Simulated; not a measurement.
# ReAg2I4, PBE: a self-consistent calculation at fixed positions

Program: an electronic-structure code (development build), plane waves with its own PAW datasets. The cell is a known structure type with other elements put in, then strained and with its atoms displaced. It was generated, and needn't be a real material.

## Input

Lengths are in Å, energies in eV and positions fractional. Keys for the starting density, mixing and convergence are left out.

```yaml
crystal:
  lattice:
    - [-0.308756, 6.379512, -0.084915]
    - [6.149937, -0.308756, -0.093164]
    - [3.013747, 3.120286, -6.510074]
  atoms:
    - { symbol: Re, position: [0.00095, 0.008169, 0.985032] }
    - { symbol: Ag, position: [0.51, 0.493531, 0.97325] }
    - { symbol: I, position: [0.383218, 0.403779, 0.738428] }
    - { symbol: I, position: [0.603608, 0.082661, 0.276141] }
    - { symbol: I, position: [0.892563, 0.878394, 0.739509] }
    - { symbol: I, position: [0.130472, 0.625067, 0.250893] }
    - { symbol: Ag, position: [0.746514, 0.254932, 0.496167] }
kpoints:
  mp_grid: { grid: [3, 4, 3], shift: [0.0, 0.0, 0.5] }
magnetization:
  spin_polarized: false
scf:
  occupations: { method: cold, width: 0.0389 }
  lower_state_search: "off"
hamiltonian:
  pseudopotentials: { kind: paw }
  xc: pbe
basis:
  ecutwfc: 420
```

## Result

- Free energy: -56096.9361 eV per cell, -8013.8480 eV per atom (its zero depends on the PAW datasets)
- Energy extrapolated to zero smearing: -56096.9349 eV per cell
- Valence electrons: 121
- k-points at the start of the run: 19
- Spin: not polarised

Electrons near each atom are the smooth valence density's integral over a sphere (radii in Å: Re 1.40, Ag 1.40, I 1.40). The spheres may overlap, only waves up to 11 Å⁻¹ are summed, and the values aren't ionic charges.

| Atom | Electrons |
|---|---|
| Re 1 | 13.33 |
| Ag 2 | 18.11 |
| I 3 | 15.18 |
| I 4 | 15.08 |
| I 5 | 15.14 |
| I 6 | 15.10 |
| Ag 7 | 18.08 |

Long-wave Fourier components of the smooth valence density, as its integral over the cell times exp(-iG·r), in electrons:

| h k l | d, Å | Re | Im |
|---|---|---|---|
| 0 0 1 | 6.417 | 8.09 | 3.76 |
| 1 0 1 | 5.761 | -2.87 | -16.6 |
| 1 0 0 | 5.630 | -5.67 | 15.2 |
| 0 1 1 | 5.597 | -4.26 | 11.2 |
| 0 1 0 | 5.461 | -3.95 | -13.1 |
| 1 -1 0 | 4.646 | 11.1 | 0.79 |
| 1 1 1 | 4.207 | 10.4 | 7.71 |
| 1 -1 -1 | 3.768 | 37.3 | -51.6 |
| 1 -1 1 | 3.758 | 40.6 | 50.4 |
| 1 0 2 | 3.597 | -7.07 | 11.5 |
| 1 1 2 | 3.586 | 36.4 | -39.9 |
| 0 1 2 | 3.561 | -1.70 | -18.6 |
| 1 0 -1 | 3.502 | -1.72 | -14.3 |
| 0 1 -1 | 3.456 | -6.18 | 17.8 |

This state isn't known to be the ground state.
